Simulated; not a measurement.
# Sr2Ni2O3, r2SCAN: a self-consistent calculation at fixed positions

Program: an electronic-structure code (development build), plane waves with its own PAW datasets. The cell is a crystal's, with a point defect. It was generated, and needn't be a real material.

## Input

Lengths are in Å, energies in eV and positions fractional. Keys for the starting density, mixing and convergence are left out.

```yaml
crystal:
  lattice:
    - [3.487835, -0.009514, 0.02667]
    - [1.765654, -8.024579, 0.147704]
    - [-0.029158, 0.064302, -3.979803]
  atoms:
    - { symbol: Sr, position: [0.320083, 0.321955, 0.756392] }
    - { symbol: Sr, position: [0.740198, 0.674698, 0.272556] }
    - { symbol: Ni, position: [0.066159, 0.879166, 0.778668] }
    - { symbol: Ni, position: [0.992441, 0.119666, 0.267928] }
    - { symbol: O, position: [0.924659, 0.115684, 0.778938] }
    - { symbol: O, position: [0.004455, 0.90725, 0.236325] }
    - { symbol: O, position: [0.853278, 0.36324, 0.281722] }
kpoints:
  mp_grid: { grid: [5, 3, 5], shift: [0.0, 0.5, 0.5] }
magnetization:
  spin_polarized: false
scf:
  occupations: { method: fermi_dirac, width: 0.1094 }
  lower_state_search: "off"
hamiltonian:
  pseudopotentials: { kind: paw }
  xc: r2scan
basis:
  ecutwfc: 500
```

## Result

- Free energy: -20508.9406 eV per cell, -2929.8487 eV per atom (its zero depends on the PAW datasets)
- Energy extrapolated to zero smearing: -20508.8877 eV per cell
- Valence electrons: 74
- k-points at the start of the run: 38
- Spin: not polarised

Electrons near each atom are the smooth valence density's integral over a sphere (radii in Å: Sr 1.40, Ni 1.38, O 0.95). The spheres may overlap, only waves up to 11 Å⁻¹ are summed, and the values aren't ionic charges.

| Atom | Electrons |
|---|---|
| Sr 1 | 8.17 |
| Sr 2 | 8.15 |
| Ni 3 | 17.95 |
| Ni 4 | 18.37 |
| O 5 | 5.74 |
| O 6 | 5.79 |
| O 7 | 5.67 |

Long-wave Fourier components of the smooth valence density, as its integral over the cell times exp(-iG·r), in electrons:

| h k l | d, Å | Re | Im |
|---|---|---|---|
| 0 1 0 | 8.017 | 22.7 | -5.06 |
| 0 2 0 | 4.008 | -4.04 | 4.75 |
| 0 0 1 | 3.978 | 0.75 | -5.06 |
| 0 1 -1 | 3.611 | 10.4 | -0.25 |
| 0 1 1 | 3.518 | -5.17 | 5.09 |
| 1 1 0 | 3.411 | 26.1 | -6.40 |
| 1 0 0 | 3.404 | 36.7 | 1.36 |
| 1 2 0 | 2.928 | 16.0 | -0.14 |
| 1 -1 0 | 2.914 | 23.6 | -3.25 |
| 0 2 -1 | 2.871 | 21.2 | 4.39 |
| 0 2 1 | 2.778 | -19.6 | 1.99 |
| 0 3 0 | 2.672 | -8.08 | -1.78 |
| 1 1 -1 | 2.618 | 20.5 | 0.15 |
| 1 0 -1 | 2.596 | -13.1 | 3.39 |

This state isn't known to be the ground state.
